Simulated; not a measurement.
# YbNi2Al4, PBE: a self-consistent calculation at fixed positions

Program: an electronic-structure code (development build), plane waves with its own PAW datasets. The cell is a crystal's, with a point defect. It was generated, and needn't be a real material.

## Input

Lengths are in Å, energies in eV and positions fractional. Keys for the starting density, mixing and convergence are left out.

```yaml
crystal:
  lattice:
    - [4.163939, -0.006546, 0.006326]
    - [2.08998, -5.067612, -0.015826]
    - [-0.010685, -0.026208, -7.00557]
  atoms:
    - { symbol: Yb, position: [0.422002, 0.121946, 0.756379] }
    - { symbol: Ni, position: [0.695446, 0.588517, 0.784517] }
    - { symbol: Ni, position: [0.265569, 0.44036, 0.247273] }
    - { symbol: Al, position: [0.13603, 0.683361, 0.933582] }
    - { symbol: Al, position: [0.875344, 0.309573, 0.454288] }
    - { symbol: Al, position: [0.867974, 0.30836, 0.04507] }
    - { symbol: Al, position: [0.130389, 0.720956, 0.538741] }
kpoints:
  mp_grid: { grid: [5, 4, 3], shift: [0.5, 0.0, 0.5] }
magnetization:
  spin_polarized: false
scf:
  occupations: { method: fermi_dirac }
  lower_state_search: "off"
hamiltonian:
  pseudopotentials: { kind: paw }
  xc: pbe
basis:
  ecutwfc: 420
```

## Result

- Free energy: -27625.3339 eV per cell, -3946.4763 eV per atom (its zero depends on the PAW datasets)
- Energy extrapolated to zero smearing: -27625.2263 eV per cell
- Valence electrons: 72
- k-points at the start of the run: 31
- Spin: not polarised

Electrons near each atom are the smooth valence density's integral over a sphere (radii in Å: Yb 1.40, Ni 1.38, Al 1.40). The spheres may overlap, only waves up to 11 Å⁻¹ are summed, and the values aren't ionic charges.

| Atom | Electrons |
|---|---|
| Yb 1 | 22.08 |
| Ni 2 | 17.85 |
| Ni 3 | 17.55 |
| Al 4 | 2.18 |
| Al 5 | 1.97 |
| Al 6 | 2.12 |
| Al 7 | 1.93 |

Long-wave Fourier components of the smooth valence density, as its integral over the cell times exp(-iG·r), in electrons:

| h k l | d, Å | Re | Im |
|---|---|---|---|
| 0 0 1 | 7.005 | 4.74 | 21.7 |
| 0 1 0 | 5.064 | -16.3 | -11.5 |
| 0 1 1 | 4.119 | -4.48 | 16.3 |
| 0 1 -1 | 4.090 | -1.08 | -14.2 |
| 1 1 0 | 3.856 | -23.3 | 4.65 |
| 1 0 0 | 3.847 | -20.0 | -9.58 |
| 0 0 2 | 3.503 | -43.0 | 7.37 |
| 1 0 -1 | 3.380 | 16.8 | 21.1 |
| 1 1 1 | 3.378 | 20.4 | -18.3 |
| 1 1 -1 | 3.378 | -23.5 | 13.1 |
| 1 0 1 | 3.364 | -20.3 | -16.2 |
| 0 1 2 | 2.891 | 8.33 | 5.87 |
| 0 1 -2 | 2.871 | 12.9 | 13.0 |
| 1 2 0 | 2.627 | 8.17 | 12.0 |

This state isn't known to be the ground state.
